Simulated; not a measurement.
# FeAl, a composed functional: a self-consistent calculation at fixed positions

Program: an electronic-structure code (development build), plane waves with its own PAW datasets. The cell is strained, with displaced atoms. It was generated, and needn't be a real material.

## Input

Lengths are in Å, energies in eV and positions fractional. Keys for the starting density, mixing and convergence are left out.

```yaml
crystal:
  lattice:
    - [2.876015, 0.007427, 0.019783]
    - [0.007427, 2.834087, 0.013147]
    - [0.019783, 0.013147, 2.808664]
  atoms:
    - { symbol: Fe, position: [0.48997, 0.505508, 0.510193], spin: 4.0 }
    - { symbol: Al, position: [0.005211, 0.996371, 0.996565] }
kpoints:
  mp_grid: { grid: [6, 6, 6], shift: [0, 0, 0] }
magnetization:
  spin_polarized: true
scf:
  occupations: { method: fermi_dirac }
hamiltonian:
  pseudopotentials: { kind: paw }
  xc:
    exchange: pbe
    correlation: pbe
    exx: [{ coeff: 0.19, omega: 0.495 }, { coeff: 0.101 }]
basis:
  ecutwfc: 420
```

## Result

- Free energy: -5017.2136 eV per cell, -2508.6068 eV per atom (its zero depends on the PAW datasets)
- Energy extrapolated to zero smearing: -5017.2076 eV per cell
- Valence electrons: 19
- k-points at the start of the run: 112
- Spin: collinear
- Total spin moment of the cell: about 0.8 μB

Electrons near each atom are the smooth valence density's integral over a sphere (radii in Å: Fe 1.40, Al 1.40). The spheres may overlap, only waves up to 11 Å⁻¹ are summed, and the values aren't ionic charges. The spin moments are the program's own, from other spheres that don't overlap.

| Atom | Electrons | Spin moment, μB |
|---|---|---|
| Fe 1 | 16.18 | 0.84 |
| Al 2 | 2.81 | -0.04 |

Long-wave Fourier components of the smooth valence density, as its integral over the cell times exp(-iG·r), in electrons:

| h k l | d, Å | Re | Im |
|---|---|---|---|
| 1 0 0 | 2.876 | -10.7 | -0.73 |
| 0 1 0 | 2.834 | -10.7 | 0.40 |
| 0 0 1 | 2.808 | -10.7 | 0.73 |
| 1 1 0 | 2.024 | 8.32 | 0.24 |
| 1 0 1 | 2.023 | 8.33 | -0.01 |
| 1 -1 0 | 2.013 | 8.21 | 0.82 |
| 0 1 1 | 2.004 | 8.23 | -0.83 |
| 1 0 -1 | 1.995 | 8.09 | 1.06 |
| 0 1 -1 | 1.986 | 8.18 | 0.24 |
| 1 1 1 | 1.655 | -6.95 | 0.24 |
| 1 -1 1 | 1.639 | -6.86 | -0.22 |
| 1 -1 -1 | 1.634 | -6.74 | -1.06 |
| 1 1 -1 | 1.629 | -6.78 | -0.61 |
| 2 0 0 | 1.438 | 5.25 | 0.68 |

This state isn't known to be the ground state.
